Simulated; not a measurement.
# Ba3Co2N6, RPBE +U: a self-consistent calculation at fixed positions

Program: an electronic-structure code (development build), plane waves with its own PAW datasets. The cell is a known structure type with other elements put in, at an estimated volume. It was generated, and needn't be a real material.

## Input

Lengths are in Å, energies in eV and positions fractional. Keys for the starting density, mixing and convergence are left out.

```yaml
crystal:
  lattice:
    - [0.0, 4.043826, 0.0]
    - [4.043826, 0.0, 0.0]
    - [2.021913, 2.021913, -10.481456]
  atoms:
    - { symbol: Ba, position: [0.5, 0.5, 0.0] }
    - { symbol: Ba, position: [0.3167, 0.3167, 0.3666] }
    - { symbol: Ba, position: [0.6833, 0.6833, 0.6334] }
    - { symbol: Co, position: [0.1019, 0.1019, 0.7962] }
    - { symbol: Co, position: [0.8981, 0.8981, 0.2038] }
    - { symbol: "N", position: [0.584, 0.084, 0.832] }
    - { symbol: "N", position: [0.084, 0.584, 0.832] }
    - { symbol: "N", position: [0.416, 0.916, 0.168] }
    - { symbol: "N", position: [0.916, 0.416, 0.168] }
    - { symbol: "N", position: [0.2, 0.2, 0.6] }
    - { symbol: "N", position: [0.8, 0.8, 0.4] }
kpoints:
  mp_grid: { grid: [5, 5, 2], shift: [0.0, 0.0, 0.0] }
magnetization:
  spin_polarized: false
scf:
  occupations: { method: fermi_dirac }
  lower_state_search: "off"
hamiltonian:
  pseudopotentials: { kind: paw }
  xc: rpbe
  hubbard:
    projectors: all-electron-ortho-atomic
    sites: [{ species: Co, l: d, u_eff: 2.63 }]
basis:
  ecutwfc: 420
```

## Result

- Free energy: -30444.0456 eV per cell, -2767.6405 eV per atom (its zero depends on the PAW datasets)
- Energy extrapolated to zero smearing: -30443.8436 eV per cell
- Valence electrons: 94
- k-points at the start of the run: 18
- Spin: not polarised

Electrons near each atom are the smooth valence density's integral over a sphere (radii in Å: Ba 1.40, Co 1.39, N 1.02). The spheres may overlap, only waves up to 11 Å⁻¹ are summed, and the values aren't ionic charges.

| Atom | Electrons |
|---|---|
| Ba 1 | 7.54 |
| Ba 2 | 7.50 |
| Ba 3 | 7.50 |
| Co 4 | 16.88 |
| Co 5 | 16.88 |
| N 6 | 4.58 |
| N 7 | 4.58 |
| N 8 | 4.58 |
| N 9 | 4.58 |
| N 10 | 4.57 |
| N 11 | 4.57 |

Eigenvalues of the Hubbard occupation matrices (for one spin):

- Co 4 3d: 0.50 0.62 0.88 0.89 0.89
- Co 5 3d: 0.50 0.62 0.88 0.89 0.89

Long-wave Fourier components of the smooth valence density, as its integral over the cell times exp(-iG·r), in electrons:

| h k l | d, Å | Re | Im |
|---|---|---|---|
| 0 0 1 | 10.482 | 8.07 | 0.00 |
| 0 0 2 | 5.241 | -26.4 | 0.00 |
| 0 1 0 | 3.971 | 15.4 | 0.00 |
| 0 1 1 | 3.971 | 15.4 | 0.00 |
| 1 0 0 | 3.971 | 15.4 | 0.00 |
| 1 0 1 | 3.971 | 15.4 | 0.00 |
| 0 1 2 | 3.500 | -11.4 | 0.00 |
| 0 1 -1 | 3.500 | -11.4 | 0.00 |
| 1 0 2 | 3.500 | -11.4 | 0.00 |
| 1 0 -1 | 3.500 | -11.4 | 0.00 |
| 0 0 3 | 3.494 | -21.5 | 0.00 |
| 0 1 3 | 2.911 | -26.8 | 0.00 |
| 0 1 -2 | 2.911 | -26.8 | 0.00 |
| 1 0 3 | 2.911 | -26.8 | 0.00 |

This state isn't known to be the ground state.
